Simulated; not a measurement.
# Tl4, HSE06: a self-consistent calculation at fixed positions

Program: an electronic-structure code (development build), plane waves with its own PAW datasets. The cell is a known structure type with other elements put in, then strained and with its atoms displaced. It was generated, and needn't be a real material.

## Input

Lengths are in Å, energies in eV and positions fractional. Keys for the starting density, mixing and convergence are left out.

```yaml
crystal:
  lattice:
    - [4.538488, 0.024788, -0.069908]
    - [0.024788, 4.657597, 0.033699]
    - [-0.069908, 0.033699, 4.687322]
  atoms:
    - { symbol: Tl, position: [0.968425, 0.496635, 0.497485] }
    - { symbol: Tl, position: [0.452488, 0.969185, 0.502894] }
    - { symbol: Tl, position: [0.50034, 0.475576, 0.049624] }
    - { symbol: Tl, position: [0.999876, 0.071988, 0.062672] }
kpoints:
  mp_grid: { grid: [3, 2, 2], shift: [0, 0, 0] }
magnetization:
  spin_polarized: false
scf:
  occupations: { method: fermi_dirac }
hamiltonian:
  pseudopotentials: { kind: paw }
  xc: hse06
basis:
  ecutwfc: 420
```

## Result

The hybrid ran on the mesh above. Its free energy and density were then corrected to a 4×4×4 mesh, by adding the change that a PBE run showed between the two meshes.

- Free energy: -45789.0906 eV per cell, -11447.2727 eV per atom (its zero depends on the PAW datasets)
- Valence electrons: 52
- k-points at the start of the run: 8
- Spin: not polarised

Electrons near each atom are the smooth valence density's integral over a sphere (radii in Å: Tl 1.40). The spheres may overlap, only waves up to 11 Å⁻¹ are summed, and the values aren't ionic charges.

| Atom | Electrons |
|---|---|
| Tl 1 | 11.38 |
| Tl 2 | 11.35 |
| Tl 3 | 11.38 |
| Tl 4 | 11.41 |

Long-wave Fourier components of the smooth valence density, as its integral over the cell times exp(-iG·r), in electrons:

| h k l | d, Å | Re | Im |
|---|---|---|---|
| 0 0 1 | 4.685 | -1.20 | -6.69 |
| 0 1 0 | 4.657 | -1.04 | -4.06 |
| 1 0 0 | 4.537 | 0.24 | -0.90 |
| 0 1 1 | 3.328 | -2.37 | -5.56 |
| 1 0 -1 | 3.310 | -0.47 | 1.60 |
| 0 1 -1 | 3.279 | 0.96 | -5.37 |
| 1 1 0 | 3.268 | 0.23 | -7.36 |
| 1 -1 0 | 3.232 | -0.68 | 0.02 |
| 1 0 1 | 3.211 | -0.33 | -0.07 |
| 1 -1 -1 | 2.701 | 22.2 | 7.26 |
| 1 1 -1 | 2.695 | 22.8 | 6.59 |
| 1 1 1 | 2.666 | 21.1 | -1.31 |
| 1 -1 1 | 2.622 | 22.7 | -0.67 |
| 0 0 2 | 2.343 | 17.6 | -6.47 |

This state isn't known to be the ground state.
